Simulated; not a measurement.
# Ag2YIn, r2SCANh: a self-consistent calculation at fixed positions

Program: an electronic-structure code (development build), plane waves with its own PAW datasets. The cell matches entry 1509655 of the Crystallography Open Database, at 1.034 times its volume per atom.

## Input

Lengths are in Å, energies in eV and positions fractional. Keys for the starting density, mixing and convergence are left out.

```yaml
crystal:
  lattice:
    - [0.0, 3.496039, 3.496039]
    - [3.496039, 0.0, 3.496039]
    - [3.496039, 3.496039, 0.0]
  atoms:
    - { symbol: Ag, position: [0.25, 0.25, 0.25] }
    - { symbol: Ag, position: [0.75, 0.75, 0.75] }
    - { symbol: "Y", position: [0.5, 0.5, 0.5] }
    - { symbol: In, position: [0.0, 0.0, 0.0] }
kpoints:
  mp_grid: { grid: [3, 3, 3], shift: [0, 0, 0] }
magnetization:
  spin_polarized: false
scf:
  occupations: { method: fermi_dirac }
hamiltonian:
  pseudopotentials: { kind: paw }
  xc: r2scanh
basis:
  ecutwfc: 500
```

## Result

The hybrid ran on the mesh above. Its free energy and density were then corrected to a 5×5×5 mesh, by adding the change that an r2SCAN run showed between the two meshes.

- Free energy: -24680.3797 eV per cell, -6170.0949 eV per atom (its zero depends on the PAW datasets)
- Valence electrons: 62
- k-points at the start of the run: 4
- Spin: not polarised

Electrons near each atom are the smooth valence density's integral over a sphere (radii in Å: Ag 1.40, Y 1.40, In 1.40). The spheres may overlap, only waves up to 11 Å⁻¹ are summed, and the values aren't ionic charges.

| Atom | Electrons |
|---|---|
| Ag 1 | 18.16 |
| Ag 2 | 18.16 |
| Y 3 | 8.82 |
| In 4 | 11.48 |

Long-wave Fourier components of the smooth valence density, as the integral over the cell of the density times exp(-iG·r), in electrons:

| h k l | d, Å | Re | Im |
|---|---|---|---|
| 0 0 1 | 4.037 | 2.51 | 0.00 |
| 0 1 0 | 4.037 | 2.51 | 0.00 |
| 1 0 0 | 4.037 | 2.51 | 0.00 |
| 1 1 1 | 4.037 | 2.51 | 0.00 |
| 0 1 1 | 3.496 | -13.3 | 0.00 |
| 1 0 1 | 3.496 | -13.3 | 0.00 |
| 1 1 0 | 3.496 | -13.3 | 0.00 |
| 0 1 -1 | 2.472 | 31.6 | 0.00 |
| 1 0 -1 | 2.472 | 31.6 | 0.00 |
| 1 1 2 | 2.472 | 31.6 | 0.00 |
| 1 2 1 | 2.472 | 31.6 | 0.00 |
| 1 -1 0 | 2.472 | 31.6 | 0.00 |
| 2 1 1 | 2.472 | 31.6 | 0.00 |
| 0 1 2 | 2.108 | 1.93 | 0.00 |

This state isn't known to be the ground state.
